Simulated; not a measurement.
# Ru4Mn2, PBE with spin-orbit coupling: a self-consistent calculation at fixed positions

Program: an electronic-structure code (development build), plane waves with its own PAW datasets. The cell is a known structure type with other elements put in, at an estimated volume. It was generated, and needn't be a real material.

## Input

Lengths are in Å, energies in eV and positions fractional. Keys for the starting density, mixing and convergence are left out.

```yaml
crystal:
  lattice:
    - [0.0, 3.451238, 3.451238]
    - [3.451238, 0.0, 3.451238]
    - [3.451238, 3.451238, 0.0]
  atoms:
    - { symbol: Ru, position: [0.625, 0.625, 0.625] }
    - { symbol: Ru, position: [0.125, 0.625, 0.625] }
    - { symbol: Ru, position: [0.625, 0.625, 0.125] }
    - { symbol: Ru, position: [0.625, 0.125, 0.625] }
    - { symbol: Mn, position: [0.0, 0.0, 0.0] }
    - { symbol: Mn, position: [0.25, 0.25, 0.25] }
kpoints:
  mp_grid: { grid: [5, 5, 5], shift: [0.0, 0.0, 0.0] }
magnetization:
  noncollinear: true
  spin_orbit: true
scf:
  occupations: { method: fermi_dirac, width: 0.0123 }
hamiltonian:
  pseudopotentials: { kind: paw_fr }
  xc: pbe
basis:
  ecutwfc: 420
```

## Result

- Free energy: -31314.2137 eV per cell, -5219.0356 eV per atom (its zero depends on the PAW datasets)
- Energy extrapolated to zero smearing: -31314.2094 eV per cell
- Valence electrons: 94
- k-points at the start of the run: 10
- Spin: spinor wavefunctions, with every site's spin moment under 0.01 μB

Electrons near each atom are the smooth valence density's integral over a sphere (radii in Å: Ru 1.40, Mn 1.40). The spheres may overlap, only waves up to 11 Å⁻¹ are summed, and the values aren't ionic charges.

| Atom | Electrons |
|---|---|
| Ru 1 | 15.74 |
| Ru 2 | 15.74 |
| Ru 3 | 15.74 |
| Ru 4 | 15.74 |
| Mn 5 | 14.37 |
| Mn 6 | 14.37 |

Long-wave Fourier components of the smooth valence density, as its integral over the cell times exp(-iG·r), in electrons:

| h k l | d, Å | Re | Im |
|---|---|---|---|
| 0 1 0 | 3.985 | -4.72 | 4.72 |
| 1 0 0 | 3.985 | -4.72 | 4.72 |
| 0 0 1 | 3.985 | -4.72 | 4.72 |
| 1 1 1 | 3.985 | -4.72 | -4.72 |
| 1 -1 0 | 2.440 | 17.9 | 0.00 |
| 0 1 -1 | 2.440 | 17.9 | 0.00 |
| 1 0 -1 | 2.440 | 17.9 | 0.00 |
| 1 2 1 | 2.440 | 17.9 | 0.00 |
| 2 1 1 | 2.440 | 17.9 | 0.00 |
| 1 1 2 | 2.440 | 17.9 | 0.00 |
| 0 2 1 | 2.081 | 16.4 | 16.4 |
| 1 -1 1 | 2.081 | 16.4 | -16.4 |
| 1 -1 -1 | 2.081 | 16.4 | 16.4 |
| 2 0 1 | 2.081 | 16.4 | 16.4 |

A later search on this cell and these settings reached a state 241 meV per atom lower, so the state above isn't the ground state.
